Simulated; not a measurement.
# Fe, r2SCAN: a self-consistent calculation at fixed positions

Program: an electronic-structure code (development build), plane waves with its own PAW datasets. The system is an isolated atom, molecule or cluster in a periodic box.

## Input

Lengths are in Å, energies in eV and positions fractional. Keys for the starting density, mixing and convergence are left out.

```yaml
crystal:
  lattice:
    - [10.578993, 0.0, 0.0]
    - [0.0, 10.827721, 0.0]
    - [0.0, 0.0, 10.910433]
  atoms:
    - { symbol: Fe, position: [0.5, 0.5, 0.5], spin: 4.0 }
kpoints:
  mp_grid: { grid: [1, 1, 1], shift: [0.0, 0.0, 0.0] }
magnetization:
  spin_polarized: true
scf:
  occupations: { method: fermi_dirac }
hamiltonian:
  pseudopotentials: { kind: paw }
  xc: r2scan
basis:
  ecutwfc: 500
```

## Result

- Free energy: -4481.2297 eV per cell, -4481.2297 eV per atom (its zero depends on the PAW datasets)
- Energy extrapolated to zero smearing: -4481.2265 eV per cell
- Valence electrons: 16
- k-points at the start of the run: 1
- Spin: collinear
- Total spin moment of the cell: about 4.0 μB

Electrons near each atom are the smooth valence density's integral over a sphere (radii in Å: Fe 1.40). The spheres may overlap, only waves up to 11 Å⁻¹ are summed, and the values aren't ionic charges. The spin moments are the program's own, from other spheres that don't overlap.

| Atom | Electrons | Spin moment, μB |
|---|---|---|
| Fe 1 | 14.69 | 4.00 |

Long-wave Fourier components of the smooth valence density, as its integral over the cell times exp(-iG·r), in electrons:

| h k l | d, Å | Re | Im |
|---|---|---|---|
| 0 0 1 | 10.910 | -15.4 | 0.00 |
| 0 1 0 | 10.828 | -15.5 | 0.00 |
| 1 0 0 | 10.579 | -15.4 | 0.00 |
| 0 1 1 | 7.685 | 15.0 | 0.00 |
| 0 1 -1 | 7.685 | 15.0 | 0.00 |
| 1 0 1 | 7.595 | 14.9 | 0.00 |
| 1 0 -1 | 7.595 | 14.9 | 0.00 |
| 1 1 0 | 7.567 | 14.9 | 0.00 |
| 1 -1 0 | 7.567 | 14.9 | 0.00 |
| 1 1 1 | 6.218 | -14.5 | 0.00 |
| 1 1 -1 | 6.218 | -14.5 | 0.00 |
| 1 -1 1 | 6.218 | -14.5 | 0.00 |
| 1 -1 -1 | 6.218 | -14.5 | 0.00 |
| 0 0 2 | 5.455 | 14.0 | 0.00 |

This state isn't known to be the ground state.
